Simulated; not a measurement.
# Ge2Pr2, r2SCAN: a self-consistent calculation at fixed positions

Program: an electronic-structure code (development build), plane waves with its own PAW datasets. The cell matches entry 1538162 of the Crystallography Open Database, at 1.044 times its volume per atom.

## Input

Lengths are in Å, energies in eV and positions fractional. Keys for the starting density, mixing and convergence are left out.

```yaml
crystal:
  lattice:
    - [2.26955411, 5.62975223, 0.0]
    - [2.26955411, -5.62975223, 0.0]
    - [0.0, 0.0, -4.12314166]
  atoms:
    - { symbol: Ge, position: [0.0745, 0.9255, 0.75] }
    - { symbol: Ge, position: [0.9255, 0.0745, 0.25] }
    - { symbol: Pr, position: [0.359, 0.641, 0.75], spin: 2.0 }
    - { symbol: Pr, position: [0.641, 0.359, 0.25], spin: 2.0 }
kpoints:
  mp_grid: { grid: [4, 4, 5], shift: [0.5, 0.5, 0.5] }
magnetization:
  spin_polarized: true
scf:
  occupations: { method: fermi_dirac }
hamiltonian:
  pseudopotentials: { kind: paw }
  xc: r2scan
basis:
  ecutwfc: 500
```

## Result

- Free energy: -22506.9635 eV per cell, -5626.7409 eV per atom (its zero depends on the PAW datasets)
- Energy extrapolated to zero smearing: -22506.8589 eV per cell
- Valence electrons: 54
- k-points at the start of the run: 40 (the crystal's symmetry wasn't imposed)
- Spin: collinear
- Total spin moment of the cell: about 5.8 μB

Electrons near each atom are the smooth valence density's integral over a sphere (radii in Å: Ge 1.40, Pr 1.40). The spheres may overlap, only waves up to 11 Å⁻¹ are summed, and the values aren't ionic charges. The spin moments are the program's own, from other spheres that don't overlap.

| Atom | Electrons | Spin moment, μB |
|---|---|---|
| Ge 1 | 13.01 | -0.01 |
| Ge 2 | 13.01 | -0.01 |
| Pr 3 | 10.48 | 2.42 |
| Pr 4 | 10.49 | 2.46 |

Long-wave Fourier components of the smooth valence density, as the integral over the cell of the density times exp(-iG·r), in electrons:

| h k l | d, Å | Re | Im |
|---|---|---|---|
| 1 -1 0 | 5.630 | 10.8 | -0.01 |
| 0 1 0 | 4.210 | 9.97 | -0.01 |
| 1 0 0 | 4.210 | 9.97 | 0.01 |
| 1 -1 1 | 3.326 | 4.07 | 0.01 |
| 1 -1 -1 | 3.326 | -4.07 | -0.01 |
| 0 1 1 | 2.946 | -17.2 | 0.00 |
| 0 1 -1 | 2.946 | 17.2 | 0.00 |
| 1 0 1 | 2.946 | 17.2 | 0.00 |
| 1 0 -1 | 2.946 | -17.2 | 0.00 |
| 1 -2 0 | 2.893 | 12.5 | 0.00 |
| 2 -1 0 | 2.893 | 12.5 | 0.00 |
| 2 -2 0 | 2.815 | -15.2 | 0.02 |
| 1 -2 1 | 2.368 | 19.8 | -0.01 |
| 1 -2 -1 | 2.368 | -19.8 | 0.01 |

This state isn't known to be the ground state. An open f shell has many self-consistent states, and a run often ends in a higher one.
